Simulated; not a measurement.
# Te2Ni2, r2SCAN: a self-consistent calculation at fixed positions

Program: an electronic-structure code (development build), plane waves with its own PAW datasets. The cell is a known structure type with other elements put in, at an estimated volume. It was generated, and needn't be a real material.

## Input

Lengths are in Å, energies in eV and positions fractional. Keys for the starting density, mixing and convergence are left out.

```yaml
crystal:
  lattice:
    - [2.046035, 3.543831, 0.0]
    - [-2.046035, 3.543831, 0.0]
    - [0.0, 0.0, 6.589471]
  atoms:
    - { symbol: Te, position: [0.33333, 0.33334, 0.25] }
    - { symbol: Te, position: [0.66667, 0.66666, 0.75] }
    - { symbol: Ni, position: [0.0, 0.0, 0.0] }
    - { symbol: Ni, position: [0.0, 0.0, 0.5] }
kpoints:
  mp_grid: { grid: [5, 5, 3], shift: [0.0, 0.0, 0.5] }
magnetization:
  spin_polarized: false
scf:
  occupations: { method: fermi_dirac }
  lower_state_search: "off"
hamiltonian:
  pseudopotentials: { kind: paw }
  xc: r2scan
basis:
  ecutwfc: 500
```

## Result

- Free energy: -25679.3244 eV per cell, -6419.8311 eV per atom (its zero depends on the PAW datasets)
- Energy extrapolated to zero smearing: -25679.2419 eV per cell
- Valence electrons: 68
- k-points at the start of the run: 10
- Spin: not polarised

Electrons near each atom are the smooth valence density's integral over a sphere (radii in Å: Te 1.40, Ni 1.38). The spheres may overlap, only waves up to 11 Å⁻¹ are summed, and the values aren't ionic charges.

| Atom | Electrons |
|---|---|
| Te 1 | 13.96 |
| Te 2 | 13.96 |
| Ni 3 | 17.19 |
| Ni 4 | 17.19 |

Long-wave Fourier components of the smooth valence density, as its integral over the cell times exp(-iG·r), in electrons:

| h k l | d, Å | Re | Im |
|---|---|---|---|
| 1 1 0 | 3.544 | 18.5 | 0.00 |
| 0 1 0 | 3.544 | 18.5 | 0.00 |
| 1 0 0 | 3.544 | 18.5 | 0.00 |
| 0 0 2 | 3.295 | 8.17 | 0.00 |
| 1 1 1 | 3.121 | 16.7 | 0.00 |
| 1 1 -1 | 3.121 | -16.7 | 0.00 |
| 0 1 1 | 3.121 | -16.7 | 0.00 |
| 0 1 -1 | 3.121 | 16.7 | 0.00 |
| 1 0 1 | 3.121 | -16.7 | 0.00 |
| 1 0 -1 | 3.121 | 16.7 | 0.00 |
| 0 1 2 | 2.413 | 31.6 | 0.00 |
| 0 1 -2 | 2.413 | 31.6 | 0.00 |
| 1 0 2 | 2.413 | 31.6 | 0.00 |
| 1 0 -2 | 2.413 | 31.6 | 0.00 |

This state isn't known to be the ground state.
